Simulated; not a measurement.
# Cl2F2V2, PBE: a self-consistent calculation at fixed positions

Program: an electronic-structure code (development build), plane waves with its own PAW datasets. The cell is a known structure type with other elements put in, at an estimated volume. It was generated, and needn't be a real material.

## Input

Lengths are in Å, energies in eV and positions fractional. Keys for the starting density, mixing and convergence are left out.

```yaml
crystal:
  lattice:
    - [3.76617, 0.0, 0.0]
    - [0.0, 3.76617, 0.0]
    - [0.0, 0.0, 6.383658]
  atoms:
    - { symbol: Cl, position: [0.0, 0.5, 0.635] }
    - { symbol: Cl, position: [0.5, 0.0, 0.365] }
    - { symbol: F, position: [0.0, 0.0, 0.0] }
    - { symbol: F, position: [0.5, 0.5, 0.0] }
    - { symbol: V, position: [0.0, 0.5, 0.18] }
    - { symbol: V, position: [0.5, 0.0, 0.82] }
kpoints:
  mp_grid: { grid: [5, 5, 3], shift: [0.5, 0.5, 0.0] }
magnetization:
  spin_polarized: false
scf:
  occupations: { method: fermi_dirac }
  lower_state_search: "off"
hamiltonian:
  pseudopotentials: { kind: paw }
  xc: pbe
basis:
  ecutwfc: 420
```

## Result

- Free energy: -9600.1980 eV per cell, -1600.0330 eV per atom (its zero depends on the PAW datasets)
- Energy extrapolated to zero smearing: -9599.9397 eV per cell
- Valence electrons: 54
- k-points at the start of the run: 12
- Spin: not polarised

Electrons near each atom are the smooth valence density's integral over a sphere (radii in Å: Cl 1.28, F 0.96, V 1.40). The spheres may overlap, only waves up to 11 Å⁻¹ are summed, and the values aren't ionic charges.

| Atom | Electrons |
|---|---|
| Cl 1 | 6.19 |
| Cl 2 | 6.19 |
| F 3 | 6.72 |
| F 4 | 6.72 |
| V 5 | 11.72 |
| V 6 | 11.72 |

Long-wave Fourier components of the smooth valence density, as its integral over the cell times exp(-iG·r), in electrons:

| h k l | d, Å | Re | Im |
|---|---|---|---|
| 0 0 1 | 6.384 | 15.0 | 0.00 |
| 0 1 1 | 3.244 | 0.00 | 9.93 |
| 0 1 -1 | 3.244 | 0.00 | -9.93 |
| 1 0 1 | 3.244 | 0.00 | -9.93 |
| 1 0 -1 | 3.244 | 0.00 | 9.93 |
| 0 0 2 | 3.192 | -0.78 | 0.00 |
| 1 1 0 | 2.663 | -11.0 | 0.00 |
| 1 -1 0 | 2.663 | -11.0 | 0.00 |
| 1 1 1 | 2.458 | 6.72 | 0.00 |
| 1 1 -1 | 2.458 | 6.72 | 0.00 |
| 1 -1 1 | 2.458 | 6.72 | 0.00 |
| 1 -1 -1 | 2.458 | 6.72 | 0.00 |
| 0 1 2 | 2.435 | 0.00 | 15.7 |
| 0 1 -2 | 2.435 | 0.00 | -15.7 |

This state isn't known to be the ground state.
